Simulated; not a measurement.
# CoCeGe3, LDA: a self-consistent calculation at fixed positions

Program: an electronic-structure code (development build), plane waves with its own PAW datasets. The cell is a slab in vacuum. It was generated, and needn't be a real material.

## Input

Lengths are in Å, energies in eV and positions fractional. Keys for the starting density, mixing and convergence are left out.

```yaml
crystal:
  lattice:
    - [4.170391, 0.0, 0.0]
    - [2.190869, 5.240586, 0.0]
    - [0.0, 0.0, 20.26632603]
  atoms:
    - { symbol: Co, position: [0.144637, 0.768757, 0.53587437] }
    - { symbol: Ce, position: [0.405072, 0.214977, 0.4708674] }
    - { symbol: Ge, position: [0.000286, 0.113721, 0.58058506] }
    - { symbol: Ge, position: [0.145464, 0.75804, 0.41941494] }
    - { symbol: Ge, position: [0.737215, 0.617363, 0.51110796] }
kpoints:
  mp_grid: { grid: [5, 4, 1], shift: [0.5, 0.5, 0.0] }
magnetization:
  spin_polarized: false
scf:
  occupations: { method: fermi_dirac, width: 0.0383 }
  lower_state_search: "off"
hamiltonian:
  pseudopotentials: { kind: paw }
  xc: lda
efield:
  axis: 3
  dipole_correction: true
basis:
  ecutwfc: 420
```

## Result

- Free energy: -24105.1863 eV per cell, -4821.0373 eV per atom (its zero depends on the PAW datasets)
- Energy extrapolated to zero smearing: -24105.1683 eV per cell
- Valence electrons: 71
- k-points at the start of the run: 10
- Spin: not polarised

Electrons near each atom are the smooth valence density's integral over a sphere (radii in Å: Co 1.39, Ce 1.40, Ge 1.40). The spheres may overlap, only waves up to 11 Å⁻¹ are summed, and the values aren't ionic charges.

| Atom | Electrons |
|---|---|
| Co 1 | 17.20 |
| Ce 2 | 9.30 |
| Ge 3 | 13.05 |
| Ge 4 | 12.80 |
| Ge 5 | 13.09 |

Long-wave Fourier components of the smooth valence density, as its integral over the cell times exp(-iG·r), in electrons:

| h k l | d, Å | Re | Im |
|---|---|---|---|
| 0 0 1 | 20.266 | -66.0 | 2.63 |
| 0 0 2 | 10.133 | 52.5 | -5.21 |
| 0 0 3 | 6.755 | -34.6 | 7.63 |
| 0 1 0 | 5.241 | 4.33 | 19.4 |
| 0 1 1 | 5.074 | 1.25 | -15.0 |
| 0 1 -1 | 5.074 | -7.31 | -22.1 |
| 0 0 4 | 5.067 | 16.7 | -9.73 |
| 0 1 2 | 4.655 | -6.70 | 10.2 |
| 0 1 -2 | 4.655 | 5.82 | 22.2 |
| 0 1 3 | 4.141 | 9.57 | -6.36 |
| 0 1 -3 | 4.141 | 0.43 | -19.4 |
| 0 0 5 | 4.053 | -2.74 | 11.3 |
| 1 1 0 | 3.901 | 18.0 | 2.11 |
| 1 0 0 | 3.848 | 20.1 | -12.5 |

This state isn't known to be the ground state.
